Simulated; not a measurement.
# NdP, PBE +U: a self-consistent calculation at fixed positions

Program: an electronic-structure code (development build), plane waves with its own PAW datasets. The cell is a known structure type with other elements put in, at an estimated volume. It was generated, and needn't be a real material.

## Input

Lengths are in Å, energies in eV and positions fractional. Keys for the starting density, mixing and convergence are left out.

```yaml
crystal:
  lattice:
    - [0.0, 2.93591129, 2.93591129]
    - [2.93591129, 0.0, 2.93591129]
    - [2.93591129, 2.93591129, 0.0]
  atoms:
    - { symbol: Nd, position: [0.0, 0.0, 0.0], spin: 3.0 }
    - { symbol: P, position: [0.5, 0.5, 0.5] }
kpoints:
  mp_grid: { grid: [5, 5, 5], shift: [0.0, 0.0, 0.0] }
magnetization:
  spin_polarized: true
scf:
  occupations: { method: fermi_dirac }
hamiltonian:
  pseudopotentials: { kind: paw }
  xc: pbe
  hubbard:
    projectors: all-electron-ortho-atomic
    sites: [{ species: Nd, l: f, u_eff: 3.11 }]
basis:
  ecutwfc: 420
```

## Result

- Free energy: -8089.2296 eV per cell, -4044.6148 eV per atom (its zero depends on the PAW datasets)
- Energy extrapolated to zero smearing: -8089.2212 eV per cell
- Valence electrons: 19
- k-points at the start of the run: 63 (the crystal's symmetry wasn't imposed)
- Spin: collinear
- Total spin moment of the cell: about 3.0 μB

Electrons near each atom are the smooth valence density's integral over a sphere (radii in Å: Nd 1.40, P 1.39). The spheres may overlap, only waves up to 11 Å⁻¹ are summed, and the values aren't ionic charges. The spin moments are the program's own, from other spheres that don't overlap.

| Atom | Electrons | Spin moment, μB |
|---|---|---|
| Nd 1 | 11.46 | 3.00 |
| P 2 | 4.56 | -0.08 |

Eigenvalues of the Hubbard occupation matrices (spin up; spin down):

- Nd 1 4f: 0.00 0.03 0.03 0.03 1.00 1.00 1.00; 0.00 0.01 0.01 0.01 0.01 0.01 0.01

Long-wave Fourier components of the smooth valence density, as its integral over the cell times exp(-iG·r), in electrons:

| h k l | d, Å | Re | Im |
|---|---|---|---|
| 0 0 1 | 3.390 | 5.13 | 0.00 |
| 0 1 0 | 3.390 | 5.13 | 0.00 |
| 1 0 0 | 3.390 | 5.13 | 0.00 |
| 1 1 1 | 3.390 | 5.13 | 0.00 |
| 0 1 1 | 2.936 | 8.08 | 0.00 |
| 1 0 1 | 2.936 | 8.08 | 0.00 |
| 1 1 0 | 2.936 | 8.08 | 0.00 |
| 0 1 -1 | 2.076 | 3.84 | 0.00 |
| 1 0 -1 | 2.076 | 3.84 | 0.00 |
| 1 1 2 | 2.076 | 3.84 | 0.00 |
| 1 2 1 | 2.076 | 3.84 | 0.00 |
| 1 -1 0 | 2.076 | 3.84 | 0.00 |
| 2 1 1 | 2.076 | 3.84 | 0.00 |
| 0 1 2 | 1.770 | 2.24 | 0.00 |

This state isn't known to be the ground state. An open f shell has many self-consistent states, and a run often ends in a higher one.
